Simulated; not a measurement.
# Nb2N2, r2SCAN +U: a self-consistent calculation at fixed positions

Program: an electronic-structure code (development build), plane waves with its own PAW datasets. The cell is a known structure type with other elements put in, at an estimated volume. It was generated, and needn't be a real material.

## Input

Lengths are in Å, energies in eV and positions fractional. Keys for the starting density, mixing and convergence are left out.

```yaml
crystal:
  lattice:
    - [4.38913799, 2.194569, 2.194569]
    - [2.194569, 4.38913799, 2.194569]
    - [2.194569, 2.194569, 4.38913799]
  atoms:
    - { symbol: Nb, position: [0.0, 0.0, 0.0], spin: 2.0 }
    - { symbol: Nb, position: [0.5, 0.5, 0.5], spin: 2.0 }
    - { symbol: "N", position: [0.25, 0.25, 0.25] }
    - { symbol: "N", position: [0.75, 0.75, 0.75] }
kpoints:
  mp_grid: { grid: [7, 7, 7], shift: [0.0, 0.0, 0.0] }
magnetization:
  spin_polarized: true
scf:
  occupations: { method: fermi_dirac }
hamiltonian:
  pseudopotentials: { kind: paw }
  xc: r2scan
  hubbard:
    projectors: all-electron-ortho-atomic
    sites: [{ species: Nb, l: d, u_eff: 2.21 }]
basis:
  ecutwfc: 500
```

## Result

- Free energy: -9896.1707 eV per cell, -2474.0427 eV per atom (its zero depends on the PAW datasets)
- Energy extrapolated to zero smearing: -9896.1382 eV per cell
- Valence electrons: 36
- k-points at the start of the run: 44
- Spin: collinear, with every site's spin moment under 0.01 μB

Electrons near each atom are the smooth valence density's integral over a sphere (radii in Å: Nb 1.40, N 1.02). The spheres may overlap, only waves up to 11 Å⁻¹ are summed, and the values aren't ionic charges.

| Atom | Electrons |
|---|---|
| Nb 1 | 11.73 |
| Nb 2 | 11.73 |
| N 3 | 5.15 |
| N 4 | 5.15 |

Long-wave Fourier components of the smooth valence density, as its integral over the cell times exp(-iG·r), in electrons:

| h k l | d, Å | Re | Im |
|---|---|---|---|
| 2 2 2 | 2.534 | 5.08 | 0.00 |
| 0 1 1 | 2.534 | 5.08 | 0.00 |
| 1 0 1 | 2.534 | 5.08 | 0.00 |
| 1 1 0 | 2.534 | 5.08 | 0.00 |
| 1 1 2 | 2.195 | 13.7 | 0.00 |
| 1 2 1 | 2.195 | 13.7 | 0.00 |
| 2 1 1 | 2.195 | 13.7 | 0.00 |
| 2 3 3 | 1.552 | 6.30 | 0.00 |
| 3 2 3 | 1.552 | 6.30 | 0.00 |
| 3 3 2 | 1.552 | 6.30 | 0.00 |
| 0 1 -1 | 1.552 | 6.30 | 0.00 |
| 1 0 -1 | 1.552 | 6.30 | 0.00 |
| 1 -1 0 | 1.552 | 6.30 | 0.00 |
| 3 3 4 | 1.323 | 0.83 | 0.00 |

This state isn't known to be the ground state.
